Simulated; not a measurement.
# Cs4F8O2Te2, a composed functional: a self-consistent calculation at fixed positions

Program: an electronic-structure code (development build), plane waves with its own PAW datasets. The cell is a known structure type with other elements put in, at an estimated volume, with no exact symmetry. It was generated, and needn't be a real material.

## Input

Lengths are in Å, energies in eV and positions fractional. Keys for the starting density, mixing and convergence are left out.

```yaml
crystal:
  lattice:
    - [6.72031669, 0.03853338, 0.00103693]
    - [3.31802639, -7.26138315, 0.10135869]
    - [-0.00111136, 0.09878396, -7.15258491]
  atoms:
    - { symbol: Cs, position: [0.566722, 0.870812, 0.746407] }
    - { symbol: Cs, position: [0.435913, 0.124794, 0.254705] }
    - { symbol: F, position: [0.113247, 0.214808, 0.955216] }
    - { symbol: F, position: [0.892414, 0.782279, 0.450047] }
    - { symbol: F, position: [0.327557, 0.794998, 0.053523] }
    - { symbol: F, position: [0.66904, 0.212334, 0.541172] }
    - { symbol: F, position: [0.896675, 0.783752, 0.054955] }
    - { symbol: F, position: [0.115702, 0.209838, 0.550752] }
    - { symbol: F, position: [0.663021, 0.219326, 0.947703] }
    - { symbol: F, position: [0.329109, 0.788884, 0.452232] }
    - { symbol: Cs, position: [0.246649, 0.512198, 0.753236] }
    - { symbol: Cs, position: [0.761311, 0.484046, 0.248217] }
    - { symbol: O, position: [0.774588, 0.449641, 0.74394] }
    - { symbol: O, position: [0.226372, 0.545421, 0.245285] }
    - { symbol: Te, position: [0.891792, 0.216914, 0.748195] }
    - { symbol: Te, position: [0.116128, 0.783905, 0.251525] }
kpoints:
  mp_grid: { grid: [3, 3, 3], shift: [0.0, 0.0, 0.5] }
magnetization:
  spin_polarized: false
scf:
  occupations: { method: methfessel_paxton, width: 0.0792 }
  lower_state_search: "off"
hamiltonian:
  pseudopotentials: { kind: paw }
  xc: { exchange: r2scan, correlation: pbesol }
basis:
  ecutwfc: 500
```

## Result

- Free energy: -44433.4963 eV per cell, -2777.0935 eV per atom (its zero depends on the PAW datasets)
- Energy extrapolated to zero smearing: -44433.4963 eV per cell
- Valence electrons: 136
- k-points at the start of the run: 14
- Spin: not polarised

Electrons near each atom are the smooth valence density's integral over a sphere (radii in Å: Cs 1.40, F 0.96, O 0.95, Te 1.40). The spheres may overlap, only waves up to 11 Å⁻¹ are summed, and the values aren't ionic charges.

| Atom | Electrons |
|---|---|
| Cs 1 | 6.70 |
| Cs 2 | 6.70 |
| F 3 | 6.75 |
| F 4 | 6.76 |
| F 5 | 6.77 |
| F 6 | 6.75 |
| F 7 | 6.77 |
| F 8 | 6.76 |
| F 9 | 6.75 |
| F 10 | 6.77 |
| Cs 11 | 6.69 |
| Cs 12 | 6.69 |
| O 13 | 5.89 |
| O 14 | 5.84 |
| Te 15 | 14.79 |
| Te 16 | 14.78 |

Long-wave Fourier components of the smooth valence density, as its integral over the cell times exp(-iG·r), in electrons:

| h k l | d, Å | Re | Im |
|---|---|---|---|
| 0 1 0 | 7.278 | 2.91 | -0.30 |
| 0 0 1 | 7.151 | -0.70 | -0.75 |
| 1 0 0 | 6.128 | 18.2 | -1.24 |
| 1 1 0 | 6.075 | 18.8 | -0.54 |
| 0 1 -1 | 5.173 | -34.7 | 0.26 |
| 0 1 1 | 5.032 | 33.2 | -0.49 |
| 1 0 1 | 4.679 | -21.5 | -1.01 |
| 1 1 -1 | 4.657 | -20.7 | 0.45 |
| 1 0 -1 | 4.628 | 21.8 | -0.54 |
| 1 1 1 | 4.602 | 20.5 | 0.01 |
| 1 -1 0 | 3.956 | -23.5 | -1.44 |
| 1 2 0 | 3.913 | -21.7 | -0.62 |
| 0 2 0 | 3.639 | -45.4 | 0.94 |
| 0 0 2 | 3.575 | -8.14 | -0.89 |

This state isn't known to be the ground state.
